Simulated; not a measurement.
# GdNi2, HSE06: a self-consistent calculation at fixed positions

Program: an electronic-structure code (development build), plane waves with its own PAW datasets. The cell is a known structure type with other elements put in, at an estimated volume. It was generated, and needn't be a real material.

## Input

Lengths are in Å, energies in eV and positions fractional. Keys for the starting density, mixing and convergence are left out.

```yaml
crystal:
  lattice:
    - [0.0, 2.85765853, 2.85765853]
    - [2.85765853, 0.0, 2.85765853]
    - [2.85765853, 2.85765853, 0.0]
  atoms:
    - { symbol: Gd, position: [0.0, 0.0, 0.0], spin: 7.0 }
    - { symbol: Ni, position: [0.25, 0.25, 0.25], spin: 2.0 }
    - { symbol: Ni, position: [0.75, 0.75, 0.75], spin: 2.0 }
kpoints:
  mp_grid: { grid: [3, 3, 3], shift: [0, 0, 0] }
magnetization:
  spin_polarized: true
scf:
  occupations: { method: fermi_dirac }
hamiltonian:
  pseudopotentials: { kind: paw }
  xc: hse06
basis:
  ecutwfc: 420
```

## Result

The hybrid ran on the mesh above. Its free energy and density were then corrected to a 6×6×6 mesh, by adding the change that a PBE run showed between the two meshes.

- Free energy: -21008.0528 eV per cell, -7002.6843 eV per atom (its zero depends on the PAW datasets)
- Valence electrons: 54
- k-points at the start of the run: 4
- Spin: collinear
- Total spin moment of the cell: about 7.2 μB

Electrons near each atom are the smooth valence density's integral over a sphere (radii in Å: Gd 1.40, Ni 1.38). The spheres may overlap, only waves up to 11 Å⁻¹ are summed, and the values aren't ionic charges. The spin moments are the program's own, from other spheres that don't overlap.

| Atom | Electrons | Spin moment, μB |
|---|---|---|
| Gd 1 | 16.29 | 6.99 |
| Ni 2 | 17.93 | 0.02 |
| Ni 3 | 17.93 | 0.02 |

Long-wave Fourier components of the smooth valence density, as its integral over the cell times exp(-iG·r), in electrons:

| h k l | d, Å | Re | Im |
|---|---|---|---|
| 0 1 0 | 3.300 | 11.2 | 0.00 |
| 1 0 0 | 3.300 | 11.2 | 0.00 |
| 0 0 1 | 3.300 | 11.2 | 0.00 |
| 1 1 1 | 3.300 | 11.2 | 0.00 |
| 0 1 1 | 2.858 | -16.7 | 0.00 |
| 1 0 1 | 2.858 | -16.7 | 0.00 |
| 1 1 0 | 2.858 | -16.7 | 0.00 |
| 1 -1 0 | 2.021 | 27.9 | 0.00 |
| 0 1 -1 | 2.021 | 27.9 | 0.00 |
| 1 0 -1 | 2.021 | 27.9 | 0.00 |
| 1 2 1 | 2.021 | 27.9 | 0.00 |
| 2 1 1 | 2.021 | 27.9 | 0.00 |
| 1 1 2 | 2.021 | 27.9 | 0.00 |
| 0 2 1 | 1.723 | 4.90 | 0.00 |

This state isn't known to be the ground state.
